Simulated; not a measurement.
# S8Zr2, BLYP: a self-consistent calculation at fixed positions

Program: an electronic-structure code (development build), plane waves with its own PAW datasets. The cell is a known structure type with other elements put in, at an estimated volume. It was generated, and needn't be a real material.

## Input

Lengths are in Å, energies in eV and positions fractional. Keys for the starting density, mixing and convergence are left out.

```yaml
crystal:
  lattice:
    - [6.017027, 0.0, 0.0]
    - [0.0, 7.006465, 0.0]
    - [-1.955889, 0.0, 5.585137]
  atoms:
    - { symbol: S, position: [0.2263, 0.1076, 0.9978] }
    - { symbol: S, position: [0.7737, 0.1076, 0.5022] }
    - { symbol: S, position: [0.7737, 0.8924, 0.0022] }
    - { symbol: S, position: [0.2263, 0.8924, 0.4978] }
    - { symbol: Zr, position: [0.0, 0.1641, 0.25] }
    - { symbol: Zr, position: [0.0, 0.8359, 0.75] }
    - { symbol: S, position: [0.7448, 0.3629, 0.0205] }
    - { symbol: S, position: [0.2552, 0.3629, 0.4795] }
    - { symbol: S, position: [0.2552, 0.6371, 0.9795] }
    - { symbol: S, position: [0.7448, 0.6371, 0.5205] }
kpoints:
  mp_grid: { grid: [3, 3, 3], shift: [0.0, 0.5, 0.5] }
magnetization:
  spin_polarized: false
scf:
  occupations: { method: fermi_dirac }
  lower_state_search: "off"
hamiltonian:
  pseudopotentials: { kind: paw }
  xc: blyp
basis:
  ecutwfc: 420
```

## Result

- Free energy: -15643.5710 eV per cell, -1564.3571 eV per atom (its zero depends on the PAW datasets)
- Energy extrapolated to zero smearing: -15643.3459 eV per cell
- Valence electrons: 72
- k-points at the start of the run: 10
- Spin: not polarised

Electrons near each atom are the smooth valence density's integral over a sphere (radii in Å: S 1.32, Zr 1.40). The spheres may overlap, only waves up to 11 Å⁻¹ are summed, and the values aren't ionic charges.

| Atom | Electrons |
|---|---|
| S 1 | 5.24 |
| S 2 | 5.24 |
| S 3 | 5.24 |
| S 4 | 5.24 |
| Zr 5 | 10.88 |
| Zr 6 | 10.88 |
| S 7 | 5.22 |
| S 8 | 5.22 |
| S 9 | 5.22 |
| S 10 | 5.22 |

Long-wave Fourier components of the smooth valence density, as its integral over the cell times exp(-iG·r), in electrons:

| h k l | d, Å | Re | Im |
|---|---|---|---|
| 0 1 0 | 7.006 | 13.1 | 0.00 |
| 1 0 0 | 5.679 | 21.2 | 0.00 |
| 1 1 0 | 4.412 | 10.8 | 0.00 |
| 1 -1 0 | 4.412 | 10.8 | 0.00 |
| 0 1 1 | 4.367 | -15.7 | 0.00 |
| 0 1 -1 | 4.367 | 15.7 | 0.00 |
| 1 1 -1 | 3.997 | 15.4 | 0.00 |
| 1 -1 -1 | 3.997 | -15.4 | 0.00 |
| 0 2 0 | 3.503 | -5.85 | 0.00 |
| 1 1 1 | 3.097 | -9.02 | 0.00 |
| 1 -1 1 | 3.097 | 9.02 | 0.00 |
| 1 2 0 | 2.982 | -5.33 | 0.00 |
| 1 -2 0 | 2.982 | -5.33 | 0.00 |
| 0 2 1 | 2.968 | -8.89 | 0.00 |

This state isn't known to be the ground state.
